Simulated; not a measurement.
# Si4Ni3PdGd2, PBEsol: a self-consistent calculation at fixed positions

Program: an electronic-structure code (development build), plane waves with its own PAW datasets. The cell is a crystal's, with a point defect. It was generated, and needn't be a real material.

## Input

Lengths are in Å, energies in eV and positions fractional. Keys for the starting density, mixing and convergence are left out.

```yaml
crystal:
  lattice:
    - [-0.071402, 4.71523, 3.048904]
    - [-0.024213, -4.955191, 3.43066]
    - [5.923999, 0.092578, -3.328115]
  atoms:
    - { symbol: Si, position: [0.685519, 0.807955, 0.252013] }
    - { symbol: Si, position: [0.045579, 0.460246, 0.245121] }
    - { symbol: Si, position: [0.298574, 0.17898, 0.75382] }
    - { symbol: Si, position: [0.923075, 0.542905, 0.736547] }
    - { symbol: Ni, position: [0.773379, 0.491587, 0.990652] }
    - { symbol: Pd, position: [0.981854, 0.751165, 0.468101] }
    - { symbol: Ni, position: [0.248657, 0.496496, 0.991573] }
    - { symbol: Ni, position: [0.980113, 0.258778, 0.47398] }
    - { symbol: Gd, position: [0.374426, 0.11876, 0.258644] }
    - { symbol: Gd, position: [0.645119, 0.876181, 0.746112] }
kpoints:
  mp_grid: { grid: [4, 4, 3], shift: [0.0, 0.5, 0.0] }
magnetization:
  spin_polarized: false
scf:
  occupations: { method: fermi_dirac }
  lower_state_search: "off"
hamiltonian:
  pseudopotentials: { kind: paw }
  xc: pbesol
basis:
  ecutwfc: 420
```

## Result

- Free energy: -45254.6862 eV per cell, -4525.4686 eV per atom (its zero depends on the PAW datasets)
- Energy extrapolated to zero smearing: -45253.7484 eV per cell
- Valence electrons: 124
- k-points at the start of the run: 24
- Spin: not polarised

Electrons near each atom are the smooth valence density's integral over a sphere (radii in Å: Si 1.40, Ni 1.38, Pd 1.40, Gd 1.40). The spheres may overlap, only waves up to 11 Å⁻¹ are summed, and the values aren't ionic charges.

| Atom | Electrons |
|---|---|
| Si 1 | 3.88 |
| Si 2 | 3.98 |
| Si 3 | 3.49 |
| Si 4 | 3.59 |
| Ni 5 | 18.11 |
| Pd 6 | 17.90 |
| Ni 7 | 17.99 |
| Ni 8 | 17.92 |
| Gd 9 | 15.75 |
| Gd 10 | 15.76 |

Long-wave Fourier components of the smooth valence density, as its integral over the cell times exp(-iG·r), in electrons:

| h k l | d, Å | Re | Im |
|---|---|---|---|
| 0 0 1 | 5.874 | -0.13 | -4.02 |
| 0 1 -1 | 5.072 | -16.3 | 1.67 |
| 0 1 0 | 4.995 | -15.2 | -1.68 |
| 1 -1 0 | 4.825 | -3.22 | 0.68 |
| 1 0 -1 | 4.801 | -9.38 | 0.30 |
| 1 0 0 | 4.694 | 17.4 | 5.04 |
| 1 -1 -1 | 3.749 | 18.6 | -2.79 |
| 1 -1 1 | 3.708 | -21.8 | 1.45 |
| 0 1 -2 | 3.234 | -44.5 | -0.93 |
| 1 1 -1 | 3.231 | 0.77 | 1.85 |
| 0 1 1 | 3.174 | -41.2 | -0.62 |
| 1 0 -2 | 3.172 | 39.3 | -7.04 |
| 1 0 1 | 3.081 | -36.8 | -6.58 |
| 0 0 2 | 2.937 | 25.4 | 12.3 |

This state isn't known to be the ground state.
